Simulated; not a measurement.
# Ge2Fe4O7, a composed functional: a self-consistent calculation at fixed positions

Program: an electronic-structure code (development build), plane waves with its own PAW datasets. The cell is a crystal's, with a point defect. It was generated, and needn't be a real material.

## Input

Lengths are in Å, energies in eV and positions fractional. Keys for the starting density, mixing and convergence are left out.

```yaml
crystal:
  lattice:
    - [0.004128, 4.274558, 4.286902]
    - [4.274777, 0.003003, 4.288027]
    - [4.280312, 4.281218, -0.002531]
  atoms:
    - { symbol: Ge, position: [0.156237, 0.104307, 0.12631] }
    - { symbol: Ge, position: [0.866483, 0.876305, 0.886458] }
    - { symbol: Fe, position: [0.501074, 0.461104, 0.510844] }
    - { symbol: Fe, position: [0.979506, 0.494082, 0.522801] }
    - { symbol: Fe, position: [0.502959, 0.481811, 0.020141] }
    - { symbol: Fe, position: [0.490783, 0.997385, 0.50849] }
    - { symbol: O, position: [0.243126, 0.237357, 0.24559] }
    - { symbol: O, position: [0.247218, 0.751832, 0.726537] }
    - { symbol: O, position: [0.25183, 0.265554, 0.755606] }
    - { symbol: O, position: [0.751868, 0.250467, 0.754747] }
    - { symbol: O, position: [0.771249, 0.259127, 0.231728] }
    - { symbol: O, position: [0.266336, 0.743047, 0.243139] }
    - { symbol: O, position: [0.756884, 0.773044, 0.237472] }
kpoints:
  mp_grid: { grid: [4, 4, 4], shift: [0.5, 0.5, 0.0] }
magnetization:
  spin_polarized: false
scf:
  occupations: { method: methfessel_paxton, width: 0.1557 }
  lower_state_search: "off"
hamiltonian:
  pseudopotentials: { kind: paw }
  xc:
    exchange: { pbe: { weight: 1.0, kappa: 1.205, mu: 0.2083 } }
    correlation: lda
basis:
  ecutwfc: 420
```

## Result

- Free energy: -30706.5205 eV per cell, -2362.0400 eV per atom (its zero depends on the PAW datasets)
- Energy extrapolated to zero smearing: -30706.5242 eV per cell
- Valence electrons: 134
- k-points at the start of the run: 32
- Spin: not polarised

Electrons near each atom are the smooth valence density's integral over a sphere (radii in Å: Ge 1.40, Fe 1.40, O 0.95). The spheres may overlap, only waves up to 11 Å⁻¹ are summed, and the values aren't ionic charges.

| Atom | Electrons |
|---|---|
| Ge 1 | 14.51 |
| Ge 2 | 13.89 |
| Fe 3 | 15.68 |
| Fe 4 | 15.37 |
| Fe 5 | 15.47 |
| Fe 6 | 15.36 |
| O 7 | 5.81 |
| O 8 | 5.65 |
| O 9 | 5.73 |
| O 10 | 5.71 |
| O 11 | 5.68 |
| O 12 | 5.73 |
| O 13 | 5.74 |

Long-wave Fourier components of the smooth valence density, as its integral over the cell times exp(-iG·r), in electrons:

| h k l | d, Å | Re | Im |
|---|---|---|---|
| 0 0 1 | 4.948 | -9.58 | -4.10 |
| 1 1 1 | 4.944 | 8.84 | 4.03 |
| 0 1 0 | 4.939 | -9.40 | -9.39 |
| 1 0 0 | 4.938 | -12.7 | -4.96 |
| 1 1 0 | 4.289 | 3.71 | 0.85 |
| 1 0 1 | 4.276 | 3.12 | 2.34 |
| 0 1 1 | 4.276 | 7.03 | -0.66 |
| 0 1 -1 | 3.030 | 14.1 | 3.95 |
| 1 0 -1 | 3.028 | 15.0 | -1.24 |
| 1 2 1 | 3.027 | -24.2 | 6.27 |
| 1 1 2 | 3.027 | -23.5 | 1.32 |
| 2 1 1 | 3.027 | -23.5 | 8.39 |
| 1 -1 0 | 3.020 | 13.7 | -6.77 |
| 1 1 -1 | 2.586 | 32.5 | 0.05 |

This state isn't known to be the ground state.
